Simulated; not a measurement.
# W2Os3B5, PBE: a self-consistent calculation at fixed positions

Program: an electronic-structure code (development build), plane waves with its own PAW datasets. The cell is a known structure type with other elements put in, then strained and with its atoms displaced. It was generated, and needn't be a real material.

## Input

Lengths are in Å, energies in eV and positions fractional. Keys for the starting density, mixing and convergence are left out.

```yaml
crystal:
  lattice:
    - [0.009142, 3.757162, -0.021881]
    - [0.59511, -1.905679, 4.861656]
    - [6.300536, -1.863692, -0.008393]
  atoms:
    - { symbol: W, position: [0.059653, 0.468781, 0.233289] }
    - { symbol: W, position: [0.408224, 0.560424, 0.771551] }
    - { symbol: Os, position: [0.870164, 0.865046, 0.403343] }
    - { symbol: Os, position: [0.620566, 0.130438, 0.622361] }
    - { symbol: B, position: [0.46853, 0.085842, 0.884633] }
    - { symbol: B, position: [0.545649, 0.929104, 0.115998] }
    - { symbol: Os, position: [0.031575, 0.971684, 0.020064] }
    - { symbol: B, position: [0.784616, 0.478827, 0.512289] }
    - { symbol: B, position: [0.362082, 0.948965, 0.343268] }
    - { symbol: B, position: [0.093119, 0.991105, 0.711077] }
kpoints:
  mp_grid: { grid: [5, 4, 3], shift: [0.0, 0.0, 0.0] }
magnetization:
  spin_polarized: false
scf:
  occupations: { method: fermi_dirac }
  lower_state_search: "off"
hamiltonian:
  pseudopotentials: { kind: paw }
  xc: pbe
basis:
  ecutwfc: 420
```

## Result

- Free energy: -55694.6646 eV per cell, -5569.4665 eV per atom (its zero depends on the PAW datasets)
- Energy extrapolated to zero smearing: -55694.5725 eV per cell
- Valence electrons: 91
- k-points at the start of the run: 31
- Spin: not polarised

Electrons near each atom are the smooth valence density's integral over a sphere (radii in Å: W 1.40, Os 1.40, B 1.15). The spheres may overlap, only waves up to 11 Å⁻¹ are summed, and the values aren't ionic charges.

| Atom | Electrons |
|---|---|
| W 1 | 12.13 |
| W 2 | 12.10 |
| Os 3 | 16.04 |
| Os 4 | 16.09 |
| B 5 | 4.30 |
| B 6 | 4.10 |
| Os 7 | 15.89 |
| B 8 | 3.85 |
| B 9 | 3.90 |
| B 10 | 3.88 |

Long-wave Fourier components of the smooth valence density, as its integral over the cell times exp(-iG·r), in electrons:

| h k l | d, Å | Re | Im |
|---|---|---|---|
| 0 0 1 | 6.260 | -5.46 | 0.47 |
| 0 1 0 | 4.852 | 15.2 | 4.72 |
| 0 1 1 | 4.079 | 7.75 | 1.43 |
| 0 1 -1 | 3.630 | -6.83 | 0.66 |
| 1 -1 -1 | 3.420 | 8.11 | 0.63 |
| 1 0 0 | 3.405 | 7.78 | 4.48 |
| 1 -1 0 | 3.354 | 4.14 | 2.91 |
| 1 0 -1 | 3.320 | 5.95 | 7.84 |
| 0 0 2 | 3.130 | -1.93 | -2.04 |
| 0 1 2 | 2.787 | 8.09 | -0.28 |
| 1 0 1 | 2.744 | 6.26 | -30.0 |
| 1 -1 -2 | 2.741 | 10.6 | -26.7 |
| 1 -1 1 | 2.641 | 5.30 | -0.30 |
| 1 0 -2 | 2.615 | 6.61 | 2.91 |

This state isn't known to be the ground state.
